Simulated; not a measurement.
# Sn2Si8, a composed functional: a self-consistent calculation at fixed positions

Program: an electronic-structure code (development build), plane waves with its own PAW datasets. The cell is a known structure type with other elements put in, then strained and with its atoms displaced. It was generated, and needn't be a real material.

## Input

Lengths are in Å, energies in eV and positions fractional. Keys for the starting density, mixing and convergence are left out.

```yaml
crystal:
  lattice:
    - [-0.082863, 5.547231, 0.063375]
    - [5.347123, -2.854469, 0.069426]
    - [-0.398653, 2.669965, -9.254833]
  atoms:
    - { symbol: Sn, position: [0.917333, 0.76375, 0.753878] }
    - { symbol: Sn, position: [0.071459, 0.226352, 0.25235] }
    - { symbol: Si, position: [0.959901, 0.462084, 0.810065] }
    - { symbol: Si, position: [0.320815, 0.049824, 0.702152] }
    - { symbol: Si, position: [0.037756, 0.550237, 0.192472] }
    - { symbol: Si, position: [0.685024, 0.944123, 0.304142] }
    - { symbol: Si, position: [0.720928, 0.644852, 0.571514] }
    - { symbol: Si, position: [0.652408, 0.854155, 0.932529] }
    - { symbol: Si, position: [0.230534, 0.358849, 0.426564] }
    - { symbol: Si, position: [0.339539, 0.150351, 0.07905] }
kpoints:
  mp_grid: { grid: [3, 2, 1], shift: [0, 0, 0] }
magnetization:
  spin_polarized: false
scf:
  occupations: { method: fermi_dirac }
hamiltonian:
  pseudopotentials: { kind: paw }
  xc:
    exchange: pbe
    correlation: pbe
    exx: { coeff: 0.437, omega: 0.333 }
basis:
  ecutwfc: 420
```

## Result

The hybrid ran on the mesh above. Its free energy and density were then corrected to a 4×4×2 mesh, by adding the change that a PBE run showed between the two meshes.

- Free energy: -17122.4238 eV per cell, -1712.2424 eV per atom (its zero depends on the PAW datasets)
- Valence electrons: 60
- k-points at the start of the run: 4
- Spin: not polarised

Electrons near each atom are the smooth valence density's integral over a sphere (radii in Å: Sn 1.40, Si 1.40). The spheres may overlap, only waves up to 11 Å⁻¹ are summed, and the values aren't ionic charges.

| Atom | Electrons |
|---|---|
| Sn 1 | 13.60 |
| Sn 2 | 13.80 |
| Si 3 | 3.12 |
| Si 4 | 3.27 |
| Si 5 | 2.95 |
| Si 6 | 3.45 |
| Si 7 | 3.10 |
| Si 8 | 3.13 |
| Si 9 | 3.51 |
| Si 10 | 3.25 |

Long-wave Fourier components of the smooth valence density, as its integral over the cell times exp(-iG·r), in electrons:

| h k l | d, Å | Re | Im |
|---|---|---|---|
| 0 0 1 | 9.276 | 0.42 | -0.24 |
| 0 1 0 | 5.296 | 2.48 | 0.35 |
| 1 -1 1 | 4.814 | 18.3 | -1.01 |
| 1 -1 0 | 4.799 | 12.6 | 0.56 |
| 1 0 0 | 4.748 | 19.2 | 0.66 |
| 0 1 -1 | 4.718 | 24.2 | 1.11 |
| 1 0 1 | 4.639 | -10.7 | -0.55 |
| 0 0 2 | 4.638 | -23.1 | 0.91 |
| 0 1 1 | 4.489 | -19.8 | -0.31 |
| 1 0 -1 | 3.907 | 9.87 | 0.73 |
| 1 -1 2 | 3.888 | -12.2 | 0.70 |
| 1 -1 -1 | 3.866 | -21.4 | -0.73 |
| 1 0 2 | 3.732 | -21.4 | 0.69 |
| 0 1 -2 | 3.594 | -2.17 | -0.03 |

This state isn't known to be the ground state.
